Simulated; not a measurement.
# CAs, PBEsol: a self-consistent calculation at fixed positions

Program: an electronic-structure code (development build), plane waves with its own PAW datasets. The cell is a known structure type with other elements put in, at an estimated volume. It was generated, and needn't be a real material.

## Input

Lengths are in Å, energies in eV and positions fractional. Keys for the starting density, mixing and convergence are left out.

```yaml
crystal:
  lattice:
    - [0.0, 2.397736, 2.397736]
    - [2.397736, 0.0, 2.397736]
    - [2.397736, 2.397736, 0.0]
  atoms:
    - { symbol: C, position: [0.0, 0.0, 0.0] }
    - { symbol: As, position: [0.5, 0.5, 0.5] }
kpoints:
  mp_grid: { grid: [6, 6, 6], shift: [0.0, 0.0, 0.0] }
magnetization:
  spin_polarized: false
scf:
  occupations: { method: cold, width: 0.2889 }
  lower_state_search: "off"
hamiltonian:
  pseudopotentials: { kind: paw }
  xc: pbesol
basis:
  ecutwfc: 420
```

## Result

- Free energy: -5056.3741 eV per cell, -2528.1870 eV per atom (its zero depends on the PAW datasets)
- Energy extrapolated to zero smearing: -5056.3779 eV per cell
- Valence electrons: 19
- k-points at the start of the run: 16
- Spin: not polarised

Electrons near each atom are the smooth valence density's integral over a sphere (radii in Å: C 1.06, As 1.40). The spheres may overlap, only waves up to 11 Å⁻¹ are summed, and the values aren't ionic charges.

| Atom | Electrons |
|---|---|
| C 1 | 3.38 |
| As 2 | 13.81 |

Long-wave Fourier components of the smooth valence density, as its integral over the cell times exp(-iG·r), in electrons:

| h k l | d, Å | Re | Im |
|---|---|---|---|
| 0 0 1 | 2.769 | -7.35 | 0.00 |
| 0 1 0 | 2.769 | -7.35 | 0.00 |
| 1 0 0 | 2.769 | -7.35 | 0.00 |
| 1 1 1 | 2.769 | -7.35 | 0.00 |
| 0 1 1 | 2.398 | 10.1 | 0.00 |
| 1 0 1 | 2.398 | 10.1 | 0.00 |
| 1 1 0 | 2.398 | 10.1 | 0.00 |
| 1 2 1 | 1.696 | 6.60 | 0.00 |
| 2 1 1 | 1.696 | 6.60 | 0.00 |
| 0 1 -1 | 1.696 | 6.60 | 0.00 |
| 1 0 -1 | 1.696 | 6.60 | 0.00 |
| 1 1 2 | 1.696 | 6.60 | 0.00 |
| 1 -1 0 | 1.696 | 6.60 | 0.00 |
| 0 1 2 | 1.446 | -4.55 | 0.00 |

This state isn't known to be the ground state.
